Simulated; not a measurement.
# TmRu2Ge2, PBE: a self-consistent calculation at fixed positions

Program: an electronic-structure code (development build), plane waves with its own PAW datasets. The cell is strained, with displaced atoms. It was generated, and needn't be a real material.

## Input

Lengths are in Å, energies in eV and positions fractional. Keys for the starting density, mixing and convergence are left out.

```yaml
crystal:
  lattice:
    - [0.046923, 4.108639, 0.040767]
    - [4.002764, 0.046923, 0.008199]
    - [2.015286, 2.030257, -4.735905]
  atoms:
    - { symbol: Tm, position: [0.990086, 0.002372, 0.00126] }
    - { symbol: Ru, position: [0.753203, 0.256289, 0.509179] }
    - { symbol: Ru, position: [0.246871, 0.743637, 0.499354] }
    - { symbol: Ge, position: [0.370374, 0.397611, 0.263306] }
    - { symbol: Ge, position: [0.626634, 0.635452, 0.742848] }
kpoints:
  mp_grid: { grid: [5, 5, 4], shift: [0.0, 0.0, 0.5] }
magnetization:
  spin_polarized: false
scf:
  occupations: { method: fermi_dirac }
  lower_state_search: "off"
hamiltonian:
  pseudopotentials: { kind: paw }
  xc: pbe
basis:
  ecutwfc: 420
```

## Result

- Free energy: -33260.2615 eV per cell, -6652.0523 eV per atom (its zero depends on the PAW datasets)
- Energy extrapolated to zero smearing: -33260.0433 eV per cell
- Valence electrons: 83
- k-points at the start of the run: 50
- Spin: not polarised

Electrons near each atom are the smooth valence density's integral over a sphere (radii in Å: Tm 1.40, Ru 1.40, Ge 1.40). The spheres may overlap, only waves up to 11 Å⁻¹ are summed, and the values aren't ionic charges.

| Atom | Electrons |
|---|---|
| Tm 1 | 20.96 |
| Ru 2 | 15.66 |
| Ru 3 | 15.72 |
| Ge 4 | 13.97 |
| Ge 5 | 13.94 |

Long-wave Fourier components of the smooth valence density, as its integral over the cell times exp(-iG·r), in electrons:

| h k l | d, Å | Re | Im |
|---|---|---|---|
| 0 0 1 | 4.760 | -8.25 | 0.58 |
| 1 0 0 | 3.799 | 3.07 | 0.97 |
| 1 0 1 | 3.744 | 1.82 | 1.14 |
| 0 1 0 | 3.694 | 0.92 | 1.38 |
| 0 1 1 | 3.684 | 5.69 | 1.23 |
| 1 1 1 | 2.900 | 15.5 | -1.05 |
| 1 -1 0 | 2.834 | 15.4 | 3.32 |
| 1 0 -1 | 2.535 | 27.6 | 1.38 |
| 1 1 0 | 2.495 | 30.2 | 0.65 |
| 0 1 -1 | 2.491 | 26.6 | -1.15 |
| 1 0 2 | 2.487 | 28.7 | 0.18 |
| 0 1 2 | 2.482 | 26.2 | -2.34 |
| 1 1 2 | 2.458 | 26.8 | -0.05 |
| 1 -1 -1 | 2.447 | 27.2 | 1.29 |

This state isn't known to be the ground state.
